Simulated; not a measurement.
# Hg4Si2S6, a composed functional: a self-consistent calculation at fixed positions

Program: an electronic-structure code (development build), plane waves with its own PAW datasets. The cell is a known structure type with other elements put in, at an estimated volume. It was generated, and needn't be a real material.

## Input

Lengths are in Å, energies in eV and positions fractional. Keys for the starting density, mixing and convergence are left out.

```yaml
crystal:
  lattice:
    - [0.0, 6.437459, 0.0]
    - [6.266677, -3.218729, 0.0]
    - [1.098876, 3.218729, -7.350144]
  atoms:
    - { symbol: Hg, position: [0.87773, 0.56934, 0.81388] }
    - { symbol: Hg, position: [0.12227, 0.43066, 0.18612] }
    - { symbol: Hg, position: [0.28174, 0.20058, 0.6371] }
    - { symbol: Hg, position: [0.71826, 0.79942, 0.3629] }
    - { symbol: Si, position: [0.43522, 0.05449, 0.18405] }
    - { symbol: Si, position: [0.56478, 0.94551, 0.81595] }
    - { symbol: S, position: [0.7426, 0.0, 0.0] }
    - { symbol: S, position: [0.2574, 0.0, 0.0] }
    - { symbol: S, position: [0.5697, 0.364, 0.2246] }
    - { symbol: S, position: [0.4303, 0.636, 0.7754] }
    - { symbol: S, position: [0.2107, 0.8245, 0.4031] }
    - { symbol: S, position: [0.7893, 0.1755, 0.5969] }
kpoints:
  mp_grid: { grid: [4, 3, 3], shift: [0.5, 0.5, 0.0] }
magnetization:
  spin_polarized: false
scf:
  occupations: { method: fermi_dirac, width: 0.1451 }
  lower_state_search: "off"
hamiltonian:
  pseudopotentials: { kind: paw }
  xc: { exchange: r2scan, correlation: pbe }
total_charge: -1
basis:
  ecutwfc: 500
```

## Result

- Free energy: -62012.7329 eV per cell, -5167.7277 eV per atom (its zero depends on the PAW datasets)
- Energy extrapolated to zero smearing: -62012.5592 eV per cell
- Valence electrons: 125
- k-points at the start of the run: 18
- Spin: not polarised

Electrons near each atom are the smooth valence density's integral over a sphere (radii in Å: Hg 1.40, Si 1.40, S 1.32). The spheres may overlap, only waves up to 11 Å⁻¹ are summed, and the values aren't ionic charges.

| Atom | Electrons |
|---|---|
| Hg 1 | 18.44 |
| Hg 2 | 18.44 |
| Hg 3 | 18.44 |
| Hg 4 | 18.44 |
| Si 5 | 4.50 |
| Si 6 | 4.50 |
| S 7 | 5.62 |
| S 8 | 5.62 |
| S 9 | 5.47 |
| S 10 | 5.47 |
| S 11 | 5.46 |
| S 12 | 5.46 |

Long-wave Fourier components of the smooth valence density, as its integral over the cell times exp(-iG·r), in electrons:

| h k l | d, Å | Re | Im |
|---|---|---|---|
| 0 0 1 | 7.350 | -3.45 | 0.00 |
| 0 1 0 | 6.198 | -7.99 | 0.00 |
| 1 0 1 | 5.452 | 8.74 | 0.00 |
| 1 -1 0 | 5.452 | 8.74 | 0.00 |
| 1 -1 1 | 5.207 | 6.43 | 0.00 |
| 1 0 0 | 5.207 | 6.43 | 0.00 |
| 0 1 1 | 5.126 | -4.42 | 0.00 |
| 0 1 -1 | 4.427 | -19.1 | 0.00 |
| 1 0 2 | 3.851 | -42.1 | 0.00 |
| 1 -1 -1 | 3.851 | -42.1 | 0.00 |
| 0 0 2 | 3.675 | -23.7 | 0.00 |
| 1 0 -1 | 3.600 | 7.05 | 0.00 |
| 1 -1 2 | 3.600 | 7.05 | 0.00 |
| 1 1 1 | 3.482 | 14.4 | 0.00 |

This state isn't known to be the ground state.
